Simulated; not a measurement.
# DyO6Al3H3, PBE: a self-consistent calculation at fixed positions

Program: an electronic-structure code (development build), plane waves with its own PAW datasets. The cell is disordered. It was generated, and needn't be a real material.

## Input

Lengths are in Å, energies in eV and positions fractional. Keys for the starting density, mixing and convergence are left out.

```yaml
crystal:
  lattice:
    - [6.224283, -0.547582, -0.806859]
    - [0.287968, 5.167442, -0.853111]
    - [0.552109, -0.237078, 4.717149]
  atoms:
    - { symbol: Dy, position: [0.236989, 0.841156, 0.530446] }
    - { symbol: O, position: [0.735465, 0.270849, 0.114305] }
    - { symbol: O, position: [0.25758, 0.414706, 0.804489] }
    - { symbol: O, position: [0.998108, 0.841926, 0.027198] }
    - { symbol: O, position: [0.608906, 0.068736, 0.361497] }
    - { symbol: O, position: [0.568575, 0.4342, 0.49837] }
    - { symbol: O, position: [0.552154, 0.454167, 0.90479] }
    - { symbol: Al, position: [0.896471, 0.308717, 0.686089] }
    - { symbol: Al, position: [0.09815, 0.273822, 0.180106] }
    - { symbol: Al, position: [0.732437, 0.828364, 0.688088] }
    - { symbol: H, position: [0.63364, 0.759597, 0.077027] }
    - { symbol: H, position: [0.863943, 0.923375, 0.329258] }
    - { symbol: H, position: [0.854163, 0.542517, 0.293036] }
kpoints:
  mp_grid: { grid: [3, 4, 4], shift: [0.0, 0.0, 0.0] }
magnetization:
  spin_polarized: false
scf:
  occupations: { method: fermi_dirac }
  lower_state_search: "off"
hamiltonian:
  pseudopotentials: { kind: paw }
  xc: pbe
basis:
  ecutwfc: 420
```

## Result

- Free energy: -15649.8235 eV per cell, -1203.8326 eV per atom (its zero depends on the PAW datasets)
- Energy extrapolated to zero smearing: -15649.3725 eV per cell
- Valence electrons: 68
- k-points at the start of the run: 26
- Spin: not polarised

Electrons near each atom are the smooth valence density's integral over a sphere (radii in Å: Dy 1.40, O 0.95, Al 1.40, H 0.66). The spheres may overlap, only waves up to 11 Å⁻¹ are summed, and the values aren't ionic charges.

| Atom | Electrons |
|---|---|
| Dy 1 | 17.73 |
| O 2 | 5.40 |
| O 3 | 5.40 |
| O 4 | 5.47 |
| O 5 | 5.40 |
| O 6 | 5.36 |
| O 7 | 5.29 |
| Al 8 | 1.90 |
| Al 9 | 1.90 |
| Al 10 | 1.90 |
| H 11 | 0.48 |
| H 12 | 0.49 |
| H 13 | 0.51 |

Long-wave Fourier components of the smooth valence density, as its integral over the cell times exp(-iG·r), in electrons:

| h k l | d, Å | Re | Im |
|---|---|---|---|
| 1 0 0 | 6.300 | -4.83 | -5.70 |
| 0 1 0 | 5.135 | 1.25 | 4.06 |
| 0 0 1 | 4.655 | -9.50 | 1.98 |
| 1 -1 0 | 4.005 | -7.10 | -13.3 |
| 1 1 0 | 3.956 | 23.8 | 4.40 |
| 0 1 -1 | 3.864 | -6.26 | -1.98 |
| 1 0 -1 | 3.762 | -5.92 | 13.6 |
| 1 0 1 | 3.725 | 17.3 | 11.9 |
| 1 -1 1 | 3.295 | 12.2 | 13.4 |
| 1 1 -1 | 3.292 | -7.23 | 6.61 |
| 2 0 0 | 3.150 | -10.1 | -12.5 |
| 0 1 1 | 3.144 | -11.1 | -16.6 |
| 1 -1 -1 | 2.830 | 13.4 | -1.99 |
| 1 1 1 | 2.797 | -4.61 | 8.72 |

This state isn't known to be the ground state.
